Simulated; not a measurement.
# Be4Te4, r2SCAN0: a self-consistent calculation at fixed positions

Program: an electronic-structure code (development build), plane waves with its own PAW datasets. The cell is a known structure type with other elements put in, at an estimated volume. It was generated, and needn't be a real material.

## Input

Lengths are in Å, energies in eV and positions fractional. Keys for the starting density, mixing and convergence are left out.

```yaml
crystal:
  lattice:
    - [0.0, 3.363324, 0.0]
    - [6.185798, -1.681662, 0.0]
    - [-0.23269, 1.681662, -7.595008]
  atoms:
    - { symbol: Be, position: [0.65374, 0.12497, 0.81749] }
    - { symbol: Be, position: [0.34626, 0.87503, 0.18251] }
    - { symbol: Te, position: [0.92917, 0.69017, 0.83183] }
    - { symbol: Te, position: [0.07083, 0.30983, 0.16817] }
    - { symbol: Be, position: [0.11073, 0.77307, 0.55161] }
    - { symbol: Be, position: [0.88927, 0.22693, 0.44839] }
    - { symbol: Te, position: [0.30659, 0.42726, 0.81408] }
    - { symbol: Te, position: [0.69341, 0.57274, 0.18592] }
kpoints:
  mp_grid: { grid: [3, 2, 1], shift: [0, 0, 0] }
magnetization:
  spin_polarized: false
scf:
  occupations: { method: fermi_dirac }
hamiltonian:
  pseudopotentials: { kind: paw }
  xc: r2scan0
basis:
  ecutwfc: 500
```

## Result

The hybrid ran on the mesh above. Its free energy and density were then corrected to a 6×3×3 mesh, by adding the change that an r2SCAN run showed between the two meshes.

- Free energy: -28332.8435 eV per cell, -3541.6054 eV per atom (its zero depends on the PAW datasets)
- Valence electrons: 72
- k-points at the start of the run: 4
- Spin: not polarised

Electrons near each atom are the smooth valence density's integral over a sphere (radii in Å: Be 1.31, Te 1.40). The spheres may overlap, only waves up to 11 Å⁻¹ are summed, and the values aren't ionic charges.

| Atom | Electrons |
|---|---|
| Be 1 | 1.46 |
| Be 2 | 1.46 |
| Te 3 | 14.81 |
| Te 4 | 14.81 |
| Be 5 | 1.51 |
| Be 6 | 1.51 |
| Te 7 | 14.82 |
| Te 8 | 14.82 |

Long-wave Fourier components of the smooth valence density, as its integral over the cell times exp(-iG·r), in electrons:

| h k l | d, Å | Re | Im |
|---|---|---|---|
| 0 0 1 | 7.595 | 23.8 | 0.00 |
| 0 1 0 | 6.183 | -32.3 | 0.00 |
| 0 1 -1 | 4.869 | -3.73 | 0.00 |
| 0 1 1 | 4.725 | -22.3 | 0.00 |
| 0 0 2 | 3.797 | -26.7 | 0.00 |
| 0 1 -2 | 3.281 | 24.2 | 0.00 |
| 0 1 2 | 3.193 | 7.53 | 0.00 |
| 1 0 0 | 3.179 | 11.2 | 0.00 |
| 1 -1 1 | 3.179 | 11.1 | 0.00 |
| 1 0 1 | 3.169 | 13.9 | 0.00 |
| 1 -1 0 | 3.169 | 13.9 | 0.00 |
| 0 2 0 | 3.091 | -3.43 | 0.00 |
| 0 2 -1 | 2.894 | 0.28 | 0.00 |
| 0 2 1 | 2.833 | -3.40 | 0.00 |

This state isn't known to be the ground state.
